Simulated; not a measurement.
# Cl2F2Ti2, HSE06: a self-consistent calculation at fixed positions

Program: an electronic-structure code (development build), plane waves with its own PAW datasets. The cell is a known structure type with other elements put in, at an estimated volume. It was generated, and needn't be a real material.

## Input

Lengths are in Å, energies in eV and positions fractional. Keys for the starting density, mixing and convergence are left out.

```yaml
crystal:
  lattice:
    - [3.94072081, 0.0, 0.0]
    - [0.0, 3.26107921, 0.0]
    - [0.0, 0.0, 7.81037502]
  atoms:
    - { symbol: Cl, position: [0.0, 0.0, 0.33] }
    - { symbol: Cl, position: [0.5, 0.5, 0.67] }
    - { symbol: F, position: [0.0, 0.0, 0.95] }
    - { symbol: F, position: [0.5, 0.5, 0.05] }
    - { symbol: Ti, position: [0.0, 0.5, 0.1], spin: 1.0 }
    - { symbol: Ti, position: [0.5, 0.0, 0.9], spin: -1.0 }
kpoints:
  mp_grid: { grid: [5, 6, 3], shift: [0, 0, 0] }
magnetization:
  spin_polarized: true
scf:
  occupations: { method: fermi_dirac }
hamiltonian:
  pseudopotentials: { kind: paw }
  xc: hse06
basis:
  ecutwfc: 420
```

## Result

- Free energy: -8781.1030 eV per cell, -1463.5172 eV per atom (its zero depends on the PAW datasets)
- Energy extrapolated to zero smearing: -8781.1030 eV per cell
- Valence electrons: 52
- k-points at the start of the run: 24
- Spin: collinear
- Total spin moment of the cell: about 0.0 μB

Electrons near each atom are the smooth valence density's integral over a sphere (radii in Å: Cl 1.28, F 0.96, Ti 1.40). The spheres may overlap, only waves up to 11 Å⁻¹ are summed, and the values aren't ionic charges. The spin moments are the program's own, from other spheres that don't overlap.

| Atom | Electrons | Spin moment, μB |
|---|---|---|
| Cl 1 | 6.30 | 0.01 |
| Cl 2 | 6.30 | -0.01 |
| F 3 | 6.91 | 0.01 |
| F 4 | 6.91 | -0.01 |
| Ti 5 | 11.53 | 1.24 |
| Ti 6 | 11.53 | -1.24 |

Long-wave Fourier components of the smooth valence density, as its integral over the cell times exp(-iG·r), in electrons:

| h k l | d, Å | Re | Im |
|---|---|---|---|
| 0 0 1 | 7.810 | 24.2 | 0.00 |
| 1 0 0 | 3.941 | 0.00 | -0.03 |
| 0 0 2 | 3.905 | 9.96 | 0.00 |
| 1 0 1 | 3.518 | 0.00 | -13.7 |
| 1 0 -1 | 3.518 | 0.00 | 13.6 |
| 0 1 1 | 3.009 | 0.00 | 5.67 |
| 0 1 -1 | 3.009 | 0.00 | -5.67 |
| 1 0 2 | 2.774 | 0.00 | -2.10 |
| 1 0 -2 | 2.774 | 0.00 | 1.94 |
| 0 0 3 | 2.603 | 7.45 | 0.00 |
| 1 1 0 | 2.512 | 2.24 | 0.00 |
| 1 -1 0 | 2.512 | 2.24 | 0.00 |
| 0 1 2 | 2.503 | 0.00 | 22.0 |
| 0 1 -2 | 2.503 | 0.00 | -22.0 |

This state isn't known to be the ground state. A hybrid can settle in a wrong state on a partly filled d or f shell, so these values are doubtful.
